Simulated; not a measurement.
# I6C2H2, a composed functional: a self-consistent calculation at fixed positions

Program: an electronic-structure code (development build), plane waves with its own PAW datasets. The cell is strained, with displaced atoms. It was generated, and needn't be a real material.

## Input

Lengths are in Å, energies in eV and positions fractional. Keys for the starting density, mixing and convergence are left out.

```yaml
crystal:
  lattice:
    - [3.430304, 5.852112, -0.060406]
    - [-3.581081, 5.939163, -0.059778]
    - [-0.000692, -0.0765, 7.712853]
  atoms:
    - { symbol: I, position: [0.352666, 0.686684, 0.99833] }
    - { symbol: I, position: [0.320875, 0.068429, 0.490033] }
    - { symbol: I, position: [0.94465, 0.361757, 0.020516] }
    - { symbol: I, position: [0.636686, 0.318699, 0.496876] }
    - { symbol: I, position: [0.699192, 0.947296, 0.013461] }
    - { symbol: I, position: [0.054166, 0.648433, 0.506281] }
    - { symbol: C, position: [0.679842, 0.66387, 0.079853] }
    - { symbol: C, position: [0.344789, 0.340888, 0.60127] }
    - { symbol: H, position: [0.687307, 0.637309, 0.258302] }
    - { symbol: H, position: [0.316234, 0.362883, 0.734583] }
kpoints:
  mp_grid: { grid: [3, 3, 3], shift: [0.5, 0.0, 0.0] }
magnetization:
  spin_polarized: false
scf:
  occupations: { method: fermi_dirac }
  lower_state_search: "off"
hamiltonian:
  pseudopotentials: { kind: paw }
  xc: { exchange: { b88: 0.45, pbe: 0.55 }, correlation: lda }
basis:
  ecutwfc: 420
```

## Result

- Free energy: -46043.1707 eV per cell, -4604.3171 eV per atom (its zero depends on the PAW datasets)
- Energy extrapolated to zero smearing: -46043.1706 eV per cell
- Valence electrons: 112
- k-points at the start of the run: 14
- Spin: not polarised

Electrons near each atom are the smooth valence density's integral over a sphere (radii in Å: I 1.40, C 1.06, H 0.66). The spheres may overlap, only waves up to 11 Å⁻¹ are summed, and the values aren't ionic charges.

| Atom | Electrons |
|---|---|
| I 1 | 15.10 |
| I 2 | 15.15 |
| I 3 | 15.20 |
| I 4 | 15.18 |
| I 5 | 15.15 |
| I 6 | 15.11 |
| C 7 | 3.78 |
| C 8 | 4.01 |
| H 9 | 0.62 |
| H 10 | 0.93 |

Long-wave Fourier components of the smooth valence density, as its integral over the cell times exp(-iG·r), in electrons:

| h k l | d, Å | Re | Im |
|---|---|---|---|
| 0 0 1 | 7.712 | -0.06 | -3.37 |
| 0 1 0 | 6.093 | -7.57 | -0.46 |
| 1 0 0 | 5.959 | -5.72 | 0.40 |
| 1 1 0 | 5.893 | -5.18 | 3.29 |
| 0 1 -1 | 4.804 | -1.59 | 19.3 |
| 0 1 1 | 4.758 | 2.17 | 16.9 |
| 1 0 -1 | 4.740 | -3.26 | 18.2 |
| 1 1 -1 | 4.729 | 7.05 | -19.5 |
| 1 0 1 | 4.691 | 8.01 | 16.7 |
| 1 1 1 | 4.638 | -4.65 | -15.7 |
| 0 0 2 | 3.856 | 72.4 | -9.20 |
| 1 -1 0 | 3.505 | -23.4 | -1.53 |
| 1 2 0 | 3.465 | -29.6 | 3.57 |
| 2 1 0 | 3.391 | -20.3 | -0.26 |

This state isn't known to be the ground state.
